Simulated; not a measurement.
# O8B4Be4, PBE: a self-consistent calculation at fixed positions

Program: an electronic-structure code (development build), plane waves with its own PAW datasets. The cell is a known structure type with other elements put in, then strained and with its atoms displaced. It was generated, and needn't be a real material.

## Input

Lengths are in Å, energies in eV and positions fractional. Keys for the starting density, mixing and convergence are left out.

```yaml
crystal:
  lattice:
    - [5.615271, 0.014774, -0.059555]
    - [0.011003, 4.177328, 0.046384]
    - [-2.692818, 0.055362, 5.593042]
  atoms:
    - { symbol: O, position: [0.100381, 0.339489, 0.26363] }
    - { symbol: O, position: [0.912957, 0.868866, 0.239853] }
    - { symbol: O, position: [0.923832, 0.640861, 0.749297] }
    - { symbol: O, position: [0.080478, 0.142574, 0.75636] }
    - { symbol: B, position: [0.124504, 0.678998, 0.269908] }
    - { symbol: B, position: [0.871783, 0.171968, 0.223579] }
    - { symbol: B, position: [0.880034, 0.32221, 0.725591] }
    - { symbol: B, position: [0.122899, 0.832283, 0.766832] }
    - { symbol: O, position: [0.349251, 0.76648, 0.310613] }
    - { symbol: O, position: [0.636773, 0.276926, 0.182461] }
    - { symbol: O, position: [0.646557, 0.219936, 0.680866] }
    - { symbol: O, position: [0.356341, 0.733938, 0.814102] }
    - { symbol: Be, position: [0.43245, 0.214411, 0.340515] }
    - { symbol: Be, position: [0.570712, 0.710574, 0.159889] }
    - { symbol: Be, position: [0.573523, 0.781049, 0.659426] }
    - { symbol: Be, position: [0.430034, 0.285094, 0.841617] }
kpoints:
  mp_grid: { grid: [4, 4, 3], shift: [0.5, 0.5, 0.0] }
magnetization:
  spin_polarized: false
scf:
  occupations: { method: fermi_dirac }
  lower_state_search: "off"
hamiltonian:
  pseudopotentials: { kind: paw }
  xc: pbe
basis:
  ecutwfc: 420
```

## Result

- Free energy: -5532.2237 eV per cell, -345.7640 eV per atom (its zero depends on the PAW datasets)
- Energy extrapolated to zero smearing: -5532.1139 eV per cell
- Valence electrons: 68
- k-points at the start of the run: 24
- Spin: not polarised

Electrons near each atom are the smooth valence density's integral over a sphere (radii in Å: O 0.95, B 1.15, Be 1.31). The spheres may overlap, only waves up to 11 Å⁻¹ are summed, and the values aren't ionic charges.

| Atom | Electrons |
|---|---|
| O 1 | 6.04 |
| O 2 | 6.17 |
| O 3 | 6.13 |
| O 4 | 6.22 |
| B 5 | 5.97 |
| B 6 | 6.14 |
| B 7 | 6.30 |
| B 8 | 6.32 |
| O 9 | 6.04 |
| O 10 | 5.99 |
| O 11 | 5.98 |
| O 12 | 6.00 |
| Be 13 | 2.45 |
| Be 14 | 2.31 |
| Be 15 | 2.24 |
| Be 16 | 2.20 |

Long-wave Fourier components of the smooth valence density, as its integral over the cell times exp(-iG·r), in electrons:

| h k l | d, Å | Re | Im |
|---|---|---|---|
| 0 0 1 | 5.563 | 0.10 | -0.01 |
| 1 0 0 | 5.033 | 6.98 | -0.64 |
| 1 0 -1 | 4.993 | 0.38 | -0.56 |
| 0 1 0 | 4.176 | 0.96 | -0.49 |
| 0 1 1 | 3.377 | -0.75 | 0.36 |
| 0 1 -1 | 3.305 | 0.07 | 0.55 |
| 1 1 0 | 3.237 | 10.3 | 0.35 |
| 1 -1 -1 | 3.212 | -3.80 | 1.22 |
| 1 1 -1 | 3.195 | -4.14 | 0.49 |
| 1 -1 0 | 3.191 | -8.86 | 0.46 |
| 1 0 1 | 3.109 | -0.59 | 0.84 |
| 1 0 -2 | 3.081 | -23.6 | 0.33 |
| 2 0 -1 | 2.808 | 0.76 | -0.90 |
| 0 0 2 | 2.782 | -32.9 | -0.12 |

This state isn't known to be the ground state.
